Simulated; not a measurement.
# Zn8Tl4, a composed functional: a self-consistent calculation at fixed positions

Program: an electronic-structure code (development build), plane waves with its own PAW datasets. The cell is a known structure type with other elements put in, at an estimated volume. It was generated, and needn't be a real material.

## Input

Lengths are in Å, energies in eV and positions fractional. Keys for the starting density, mixing and convergence are left out.

```yaml
crystal:
  lattice:
    - [5.51655, 0.0, 0.0]
    - [-2.758275, 4.777478, 0.0]
    - [0.0, 0.0, 8.97563]
  atoms:
    - { symbol: Zn, position: [0.83031, 0.66062, 0.25] }
    - { symbol: Zn, position: [0.16969, 0.83031, 0.75] }
    - { symbol: Zn, position: [0.33938, 0.16969, 0.25] }
    - { symbol: Zn, position: [0.16969, 0.33938, 0.75] }
    - { symbol: Zn, position: [0.83031, 0.16969, 0.25] }
    - { symbol: Zn, position: [0.66062, 0.83031, 0.75] }
    - { symbol: Zn, position: [0.0, 0.0, 0.0] }
    - { symbol: Zn, position: [0.0, 0.0, 0.5] }
    - { symbol: Tl, position: [0.3333, 0.6667, 0.06161] }
    - { symbol: Tl, position: [0.6666, 0.3333, 0.56161] }
    - { symbol: Tl, position: [0.3333, 0.6667, 0.43839] }
    - { symbol: Tl, position: [0.6667, 0.3334, 0.93839] }
kpoints:
  mp_grid: { grid: [4, 4, 2], shift: [0.0, 0.0, 0.0] }
magnetization:
  spin_polarized: false
scf:
  occupations: { method: fermi_dirac }
  lower_state_search: "off"
hamiltonian:
  pseudopotentials: { kind: paw }
  xc:
    exchange: { pbe: { weight: 1.0, kappa: 0.936, mu: 0.2026 } }
    correlation: pbe
basis:
  ecutwfc: 420
```

## Result

- Free energy: -72179.7876 eV per cell, -6014.9823 eV per atom (its zero depends on the PAW datasets)
- Energy extrapolated to zero smearing: -72179.7102 eV per cell
- Valence electrons: 148
- k-points at the start of the run: 14
- Spin: not polarised

Electrons near each atom are the smooth valence density's integral over a sphere (radii in Å: Zn 1.40, Tl 1.40). The spheres may overlap, only waves up to 11 Å⁻¹ are summed, and the values aren't ionic charges.

| Atom | Electrons |
|---|---|
| Zn 1 | 11.15 |
| Zn 2 | 11.15 |
| Zn 3 | 11.15 |
| Zn 4 | 11.15 |
| Zn 5 | 11.15 |
| Zn 6 | 11.15 |
| Zn 7 | 11.12 |
| Zn 8 | 11.12 |
| Tl 9 | 11.30 |
| Tl 10 | 11.30 |
| Tl 11 | 11.30 |
| Tl 12 | 11.30 |

Long-wave Fourier components of the smooth valence density, as its integral over the cell times exp(-iG·r), in electrons:

| h k l | d, Å | Re | Im |
|---|---|---|---|
| 1 0 0 | 4.777 | 9.55 | 0.00 |
| 0 1 0 | 4.777 | 9.55 | 0.00 |
| 1 -1 0 | 4.777 | 9.55 | -0.01 |
| 0 0 2 | 4.488 | -12.8 | 0.00 |
| 1 0 1 | 4.217 | 5.74 | 0.00 |
| 1 0 -1 | 4.217 | -5.73 | 0.00 |
| 0 1 1 | 4.217 | -5.74 | 0.00 |
| 0 1 -1 | 4.217 | 5.73 | 0.00 |
| 1 -1 1 | 4.217 | -5.73 | 0.00 |
| 1 -1 -1 | 4.217 | 5.73 | 0.00 |
| 1 0 2 | 3.271 | -0.83 | 0.00 |
| 1 0 -2 | 3.271 | -0.83 | 0.00 |
| 0 1 2 | 3.271 | -0.83 | 0.00 |
| 0 1 -2 | 3.271 | -0.83 | 0.00 |

This state isn't known to be the ground state.
